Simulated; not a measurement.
# H3CaRh, PBE: a self-consistent calculation at fixed positions

Program: an electronic-structure code (development build), plane waves with its own PAW datasets. The cell is a known structure type with other elements put in, at an estimated volume. It was generated, and needn't be a real material.

## Input

Lengths are in Å, energies in eV and positions fractional. Keys for the starting density, mixing and convergence are left out.

```yaml
crystal:
  lattice:
    - [3.623442, 0.0, 0.0]
    - [0.0, 3.623442, 0.0]
    - [0.0, 0.0, 3.623442]
  atoms:
    - { symbol: H, position: [0.5, 0.0, 0.0] }
    - { symbol: H, position: [0.0, 0.5, 0.0] }
    - { symbol: H, position: [0.0, 0.0, 0.5] }
    - { symbol: Ca, position: [0.5, 0.5, 0.5] }
    - { symbol: Rh, position: [0.0, 0.0, 0.0] }
kpoints:
  mp_grid: { grid: [5, 5, 5], shift: [0.0, 0.0, 0.0] }
magnetization:
  spin_polarized: false
scf:
  occupations: { method: cold, width: 0.0538 }
  lower_state_search: "off"
hamiltonian:
  pseudopotentials: { kind: paw }
  xc: pbe
basis:
  ecutwfc: 420
```

## Result

- Free energy: -8270.2743 eV per cell, -1654.0549 eV per atom (its zero depends on the PAW datasets)
- Energy extrapolated to zero smearing: -8270.2738 eV per cell
- Valence electrons: 30
- k-points at the start of the run: 10
- Spin: not polarised

Electrons near each atom are the smooth valence density's integral over a sphere (radii in Å: H 0.66, Ca 1.40, Rh 1.40). The spheres may overlap, only waves up to 11 Å⁻¹ are summed, and the values aren't ionic charges.

| Atom | Electrons |
|---|---|
| H 1 | 0.69 |
| H 2 | 0.69 |
| H 3 | 0.69 |
| Ca 4 | 8.51 |
| Rh 5 | 16.58 |

Long-wave Fourier components of the smooth valence density, as its integral over the cell times exp(-iG·r), in electrons:

| h k l | d, Å | Re | Im |
|---|---|---|---|
| 0 0 1 | 3.623 | 6.61 | 0.00 |
| 0 1 0 | 3.623 | 6.61 | 0.00 |
| 1 0 0 | 3.623 | 6.61 | 0.00 |
| 0 1 1 | 2.562 | 13.5 | 0.00 |
| 0 1 -1 | 2.562 | 13.5 | 0.00 |
| 1 0 1 | 2.562 | 13.5 | 0.00 |
| 1 0 -1 | 2.562 | 13.5 | 0.00 |
| 1 1 0 | 2.562 | 13.5 | 0.00 |
| 1 -1 0 | 2.562 | 13.5 | 0.00 |
| 1 1 1 | 2.092 | 1.89 | 0.00 |
| 1 1 -1 | 2.092 | 1.89 | 0.00 |
| 1 -1 1 | 2.092 | 1.89 | 0.00 |
| 1 -1 -1 | 2.092 | 1.89 | 0.00 |
| 0 0 2 | 1.812 | 9.72 | 0.00 |

This state isn't known to be the ground state.
